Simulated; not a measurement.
# SmP, BLYP: a self-consistent calculation at fixed positions

Program: an electronic-structure code (development build), plane waves with its own PAW datasets. The cell is a known structure type with other elements put in, at an estimated volume. It was generated, and needn't be a real material.

## Input

Lengths are in Å, energies in eV and positions fractional. Keys for the starting density, mixing and convergence are left out.

```yaml
crystal:
  lattice:
    - [0.0, 2.883825, 2.883825]
    - [2.883825, 0.0, 2.883825]
    - [2.883825, 2.883825, 0.0]
  atoms:
    - { symbol: Sm, position: [0.0, 0.0, 0.0] }
    - { symbol: P, position: [0.5, 0.5, 0.5] }
kpoints:
  mp_grid: { grid: [5, 5, 5], shift: [0.0, 0.0, 0.0] }
magnetization:
  spin_polarized: false
scf:
  occupations: { method: fermi_dirac }
  lower_state_search: "off"
hamiltonian:
  pseudopotentials: { kind: paw }
  xc: blyp
basis:
  ecutwfc: 420
```

## Result

- Free energy: -9023.5345 eV per cell, -4511.7672 eV per atom (its zero depends on the PAW datasets)
- Energy extrapolated to zero smearing: -9023.2693 eV per cell
- Valence electrons: 21
- k-points at the start of the run: 10
- Spin: not polarised

Electrons near each atom are the smooth valence density's integral over a sphere (radii in Å: Sm 1.40, P 1.39). The spheres may overlap, only waves up to 11 Å⁻¹ are summed, and the values aren't ionic charges.

| Atom | Electrons |
|---|---|
| Sm 1 | 13.70 |
| P 2 | 4.62 |

Long-wave Fourier components of the smooth valence density, as its integral over the cell times exp(-iG·r), in electrons:

| h k l | d, Å | Re | Im |
|---|---|---|---|
| 0 0 1 | 3.330 | 7.20 | 0.00 |
| 0 1 0 | 3.330 | 7.20 | 0.00 |
| 1 0 0 | 3.330 | 7.20 | 0.00 |
| 1 1 1 | 3.330 | 7.20 | 0.00 |
| 0 1 1 | 2.884 | 10.0 | 0.00 |
| 1 0 1 | 2.884 | 10.0 | 0.00 |
| 1 1 0 | 2.884 | 10.0 | 0.00 |
| 0 1 -1 | 2.039 | 5.59 | 0.00 |
| 1 0 -1 | 2.039 | 5.59 | 0.00 |
| 1 1 2 | 2.039 | 5.59 | 0.00 |
| 1 2 1 | 2.039 | 5.59 | 0.00 |
| 1 -1 0 | 2.039 | 5.59 | 0.00 |
| 2 1 1 | 2.039 | 5.59 | 0.00 |
| 0 1 2 | 1.739 | 3.89 | 0.00 |

A later search on this cell and these settings reached a state 4.5 meV per atom lower, so the state above isn't the ground state.
